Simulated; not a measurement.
# Bi2Rb2F12, r2SCAN: a self-consistent calculation at fixed positions

Program: an electronic-structure code (development build), plane waves with its own PAW datasets. The cell is a slab in vacuum. It was generated, and needn't be a real material.

## Input

Lengths are in Å, energies in eV and positions fractional. Keys for the starting density, mixing and convergence are left out.

```yaml
crystal:
  lattice:
    - [7.483278, 0.0, 0.0]
    - [0.100988, -10.155345, 0.0]
    - [0.0, 0.0, 11.122678]
  atoms:
    - { symbol: Bi, position: [0.132977, 0.254799, 0.091845] }
    - { symbol: Bi, position: [0.145275, 0.750096, 0.090449] }
    - { symbol: Rb, position: [0.636529, 0.011024, 0.093852] }
    - { symbol: Rb, position: [0.629217, 0.502811, 0.097127] }
    - { symbol: F, position: [0.657532, 0.250598, 0.236819] }
    - { symbol: F, position: [0.848753, 0.754511, 0.086761] }
    - { symbol: F, position: [0.147758, 0.264276, 0.299868] }
    - { symbol: F, position: [0.420049, 0.735428, 0.090065] }
    - { symbol: F, position: [0.348835, 0.116661, 0.042449] }
    - { symbol: F, position: [0.571787, 0.89341, 0.29522] }
    - { symbol: F, position: [0.924882, 0.105219, 0.14633] }
    - { symbol: F, position: [0.214289, 0.884639, 0.228696] }
    - { symbol: F, position: [0.046537, 0.617957, 0.24201] }
    - { symbol: F, position: [0.927463, 0.401545, 0.046544] }
    - { symbol: F, position: [0.717665, 0.620405, 0.294266] }
    - { symbol: F, position: [0.356429, 0.39037, 0.137026] }
kpoints:
  mp_grid: { grid: [3, 2, 1], shift: [0.5, 0.0, 0.0] }
magnetization:
  spin_polarized: false
scf:
  occupations: { method: fermi_dirac }
  lower_state_search: "off"
hamiltonian:
  pseudopotentials: { kind: paw }
  xc: r2scan
basis:
  ecutwfc: 500
```

## Result

- Free energy: -41084.7245 eV per cell, -2567.7953 eV per atom (its zero depends on the PAW datasets)
- Energy extrapolated to zero smearing: -41084.2961 eV per cell
- Valence electrons: 132
- k-points at the start of the run: 4
- Spin: not polarised

Electrons near each atom are the smooth valence density's integral over a sphere (radii in Å: Bi 1.40, Rb 1.40, F 0.96). The spheres may overlap, only waves up to 11 Å⁻¹ are summed, and the values aren't ionic charges.

| Atom | Electrons |
|---|---|
| Bi 1 | 12.44 |
| Bi 2 | 12.60 |
| Rb 3 | 7.50 |
| Rb 4 | 7.51 |
| F 5 | 6.43 |
| F 6 | 6.63 |
| F 7 | 6.53 |
| F 8 | 6.69 |
| F 9 | 6.66 |
| F 10 | 6.40 |
| F 11 | 6.62 |
| F 12 | 6.62 |
| F 13 | 6.54 |
| F 14 | 6.66 |
| F 15 | 6.39 |
| F 16 | 6.65 |

Long-wave Fourier components of the smooth valence density, as its integral over the cell times exp(-iG·r), in electrons:

| h k l | d, Å | Re | Im |
|---|---|---|---|
| 0 0 1 | 11.123 | 66.2 | -87.4 |
| 0 1 0 | 10.155 | -1.41 | 0.61 |
| 0 1 1 | 7.500 | 1.53 | -1.57 |
| 0 1 -1 | 7.500 | -3.02 | -3.05 |
| 1 0 0 | 7.483 | 9.06 | -9.53 |
| 1 0 1 | 6.209 | 3.33 | -15.5 |
| 1 0 -1 | 6.209 | 11.4 | -5.08 |
| 1 1 0 | 6.053 | -12.2 | -8.56 |
| 1 -1 0 | 5.996 | -1.74 | -0.65 |
| 0 0 2 | 5.561 | -6.83 | -58.5 |
| 1 1 1 | 5.317 | -4.26 | 3.63 |
| 1 1 -1 | 5.317 | 2.88 | -6.56 |
| 1 -1 1 | 5.278 | -1.07 | -0.46 |
| 1 -1 -1 | 5.278 | -1.54 | -2.15 |

This state isn't known to be the ground state.
